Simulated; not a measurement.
# Ca2Cu4O8, PBE +U: a self-consistent calculation at fixed positions

Program: an electronic-structure code (development build), plane waves with its own PAW datasets. The cell is a known structure type with other elements put in, then strained and with its atoms displaced. It was generated, and needn't be a real material.

## Input

Lengths are in Å, energies in eV and positions fractional. Keys for the starting density, mixing and convergence are left out.

```yaml
crystal:
  lattice:
    - [0.047599, 5.815505, 0.051806]
    - [5.941512, 0.047599, -0.094947]
    - [3.074194, 2.888099, -4.866838]
  atoms:
    - { symbol: Ca, position: [0.380439, 0.129861, 0.741345] }
    - { symbol: Ca, position: [0.622859, 0.878526, 0.25111] }
    - { symbol: Cu, position: [0.505201, 0.504817, 0.996288] }
    - { symbol: Cu, position: [0.008228, 0.48692, 0.500855] }
    - { symbol: Cu, position: [0.00624, 0.502643, 0.001328] }
    - { symbol: Cu, position: [0.004566, 0.99751, 0.500969] }
    - { symbol: O, position: [0.36651, 0.483131, 0.353455] }
    - { symbol: O, position: [0.978316, 0.288767, 0.847987] }
    - { symbol: O, position: [0.78217, 0.167523, 0.354762] }
    - { symbol: O, position: [0.672385, 0.863951, 0.850691] }
    - { symbol: O, position: [0.637959, 0.51689, 0.639998] }
    - { symbol: O, position: [0.011553, 0.725273, 0.150679] }
    - { symbol: O, position: [0.225953, 0.831143, 0.65301] }
    - { symbol: O, position: [0.327632, 0.127609, 0.147275] }
kpoints:
  mp_grid: { grid: [4, 4, 4], shift: [0.5, 0.5, 0.5] }
magnetization:
  spin_polarized: true
scf:
  occupations: { method: fermi_dirac }
hamiltonian:
  pseudopotentials: { kind: paw }
  xc: pbe
  hubbard:
    projectors: all-electron-ortho-atomic
    sites: [{ species: Cu, l: d, u_eff: 5.19 }]
basis:
  ecutwfc: 420
```

## Result

- Free energy: -34665.6316 eV per cell, -2476.1165 eV per atom (its zero depends on the PAW datasets)
- Energy extrapolated to zero smearing: -34665.6017 eV per cell
- Valence electrons: 144
- k-points at the start of the run: 32
- Spin: collinear, with every site's spin moment under 0.01 μB

Electrons near each atom are the smooth valence density's integral over a sphere (radii in Å: Ca 1.40, Cu 1.40, O 0.95). The spheres may overlap, only waves up to 11 Å⁻¹ are summed, and the values aren't ionic charges.

| Atom | Electrons |
|---|---|
| Ca 1 | 8.55 |
| Ca 2 | 8.54 |
| Cu 3 | 18.83 |
| Cu 4 | 19.22 |
| Cu 5 | 18.95 |
| Cu 6 | 19.08 |
| O 7 | 5.57 |
| O 8 | 5.56 |
| O 9 | 5.55 |
| O 10 | 5.56 |
| O 11 | 5.53 |
| O 12 | 5.53 |
| O 13 | 5.56 |
| O 14 | 5.54 |

Long-wave Fourier components of the smooth valence density, as its integral over the cell times exp(-iG·r), in electrons:

| h k l | d, Å | Re | Im |
|---|---|---|---|
| 0 1 1 | 5.138 | -22.8 | 1.62 |
| 1 0 0 | 5.026 | 23.0 | -0.96 |
| 0 1 0 | 4.991 | -23.1 | -0.31 |
| 1 0 1 | 4.945 | -22.6 | 0.78 |
| 0 0 1 | 4.843 | -0.85 | 0.52 |
| 1 1 1 | 4.189 | -0.27 | 0.94 |
| 1 -1 0 | 4.120 | -0.14 | 1.56 |
| 1 -1 -1 | 3.195 | -7.30 | -0.98 |
| 1 1 2 | 3.184 | 7.21 | 0.44 |
| 1 1 0 | 3.153 | -7.62 | -0.81 |
| 1 -1 1 | 3.084 | 7.33 | -1.14 |
| 0 2 1 | 2.969 | -10.9 | -3.94 |
| 2 0 1 | 2.907 | 10.1 | 0.24 |
| 0 1 2 | 2.876 | -26.9 | -1.67 |

This state isn't known to be the ground state.
